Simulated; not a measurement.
# P3Ag3Ca3, PBE: a self-consistent calculation at fixed positions

Program: an electronic-structure code (development build), plane waves with its own PAW datasets. The cell is a crystal's, with a point defect. It was generated, and needn't be a real material.

## Input

Lengths are in Å, energies in eV and positions fractional. Keys for the starting density, mixing and convergence are left out.

```yaml
crystal:
  lattice:
    - [7.125703, 0.021264, 0.018614]
    - [-3.544436, 6.108761, 0.011671]
    - [0.011028, 0.014351, 4.165163]
  atoms:
    - { symbol: P, position: [0.292205, 0.66683, 0.002303] }
    - { symbol: P, position: [0.712182, 0.370479, 0.9654] }
    - { symbol: Ag, position: [0.261406, 0.967085, 0.020146] }
    - { symbol: P, position: [0.810375, 0.758982, 0.930927] }
    - { symbol: Ag, position: [0.976555, 0.237433, 0.930958] }
    - { symbol: Ca, position: [0.547525, 0.041328, 0.43096] }
    - { symbol: Ca, position: [0.339231, 0.396159, 0.468744] }
    - { symbol: Ca, position: [0.985727, 0.610394, 0.477639] }
    - { symbol: Ag, position: [0.040874, 0.024627, 0.546482] }
kpoints:
  mp_grid: { grid: [3, 3, 4], shift: [0.5, 0.0, 0.5] }
magnetization:
  spin_polarized: false
scf:
  occupations: { method: fermi_dirac, width: 0.0456 }
  lower_state_search: "off"
hamiltonian:
  pseudopotentials: { kind: paw }
  xc: pbe
basis:
  ecutwfc: 420
```

## Result

- Free energy: -30490.6930 eV per cell, -3387.8548 eV per atom (its zero depends on the PAW datasets)
- Energy extrapolated to zero smearing: -30490.6784 eV per cell
- Valence electrons: 102
- k-points at the start of the run: 18
- Spin: not polarised

Electrons near each atom are the smooth valence density's integral over a sphere (radii in Å: P 1.39, Ag 1.40, Ca 1.40). The spheres may overlap, only waves up to 11 Å⁻¹ are summed, and the values aren't ionic charges.

| Atom | Electrons |
|---|---|
| P 1 | 4.68 |
| P 2 | 4.55 |
| Ag 3 | 18.40 |
| P 4 | 4.43 |
| Ag 5 | 18.26 |
| Ca 6 | 8.59 |
| Ca 7 | 8.60 |
| Ca 8 | 8.71 |
| Ag 9 | 18.48 |

Long-wave Fourier components of the smooth valence density, as the integral over the cell of the density times exp(-iG·r), in electrons:

| h k l | d, Å | Re | Im |
|---|---|---|---|
| 1 0 0 | 6.174 | 27.6 | -19.1 |
| 1 -1 0 | 6.142 | 3.38 | -5.54 |
| 0 1 0 | 6.119 | 25.4 | -13.4 |
| 0 0 1 | 4.165 | 2.58 | 5.31 |
| 2 -1 0 | 3.563 | 3.74 | 2.56 |
| 1 1 0 | 3.550 | 8.94 | -19.5 |
| 1 -2 0 | 3.531 | -13.9 | -5.99 |
| 1 0 1 | 3.466 | -2.61 | 8.73 |
| 0 1 1 | 3.454 | 8.25 | -2.46 |
| 1 -1 1 | 3.449 | -20.8 | 8.72 |
| 1 -1 -1 | 3.446 | -7.93 | -4.92 |
| 1 0 -1 | 3.440 | 3.84 | -15.8 |
| 0 1 -1 | 3.432 | -2.52 | -5.46 |
| 2 0 0 | 3.087 | 13.9 | 3.63 |

This state isn't known to be the ground state.
